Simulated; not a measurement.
# Sn2Se4, PBE: a self-consistent calculation at fixed positions

Program: an electronic-structure code (development build), plane waves with its own PAW datasets. The cell is a known structure type with other elements put in, then strained and with its atoms displaced. It was generated, and needn't be a real material.

## Input

Lengths are in Å, energies in eV and positions fractional. Keys for the starting density, mixing and convergence are left out.

```yaml
crystal:
  lattice:
    - [-0.010336, 0.004058, 6.183302]
    - [5.29768, -3.111045, 3.080654]
    - [5.339861, 3.164983, -3.09851]
  atoms:
    - { symbol: Sn, position: [0.233088, 0.999952, 0.008047] }
    - { symbol: Sn, position: [0.724121, 0.02545, 0.980602] }
    - { symbol: Se, position: [0.213168, 0.90736, 0.36745] }
    - { symbol: Se, position: [0.793527, 0.098031, 0.684865] }
    - { symbol: Se, position: [0.256798, 0.359501, 0.870692] }
    - { symbol: Se, position: [0.705277, 0.70042, 0.115029] }
kpoints:
  mp_grid: { grid: [4, 4, 4], shift: [0.0, 0.0, 0.5] }
magnetization:
  spin_polarized: false
scf:
  occupations: { method: fermi_dirac }
  lower_state_search: "off"
hamiltonian:
  pseudopotentials: { kind: paw }
  xc: pbe
basis:
  ecutwfc: 420
```

## Result

- Free energy: -33924.1466 eV per cell, -5654.0244 eV per atom (its zero depends on the PAW datasets)
- Energy extrapolated to zero smearing: -33924.1466 eV per cell
- Valence electrons: 92
- k-points at the start of the run: 32
- Spin: not polarised

Electrons near each atom are the smooth valence density's integral over a sphere (radii in Å: Sn 1.40, Se 1.40). The spheres may overlap, only waves up to 11 Å⁻¹ are summed, and the values aren't ionic charges.

| Atom | Electrons |
|---|---|
| Sn 1 | 12.65 |
| Sn 2 | 12.72 |
| Se 3 | 14.99 |
| Se 4 | 15.36 |
| Se 5 | 15.12 |
| Se 6 | 15.30 |

Long-wave Fourier components of the smooth valence density, as its integral over the cell times exp(-iG·r), in electrons:

| h k l | d, Å | Re | Im |
|---|---|---|---|
| 0 0 1 | 5.432 | 27.8 | 4.14 |
| 0 1 0 | 5.384 | 32.4 | 0.30 |
| 1 0 -1 | 5.354 | -2.33 | 1.20 |
| 1 1 0 | 5.338 | 0.14 | 0.78 |
| 0 1 1 | 5.319 | 30.7 | -2.28 |
| 1 0 0 | 4.409 | 1.79 | -0.75 |
| 1 1 -1 | 4.403 | 2.98 | 1.01 |
| 1 0 -2 | 3.408 | -42.9 | -7.54 |
| 1 1 1 | 3.402 | -46.1 | 5.07 |
| 1 -1 -1 | 3.386 | 42.7 | 9.08 |
| 1 2 0 | 3.376 | 46.2 | -6.79 |
| 0 1 -1 | 3.140 | -24.4 | -0.02 |
| 0 1 2 | 3.101 | 17.5 | 4.52 |
| 2 1 -1 | 3.092 | 28.3 | -0.07 |

This state isn't known to be the ground state.
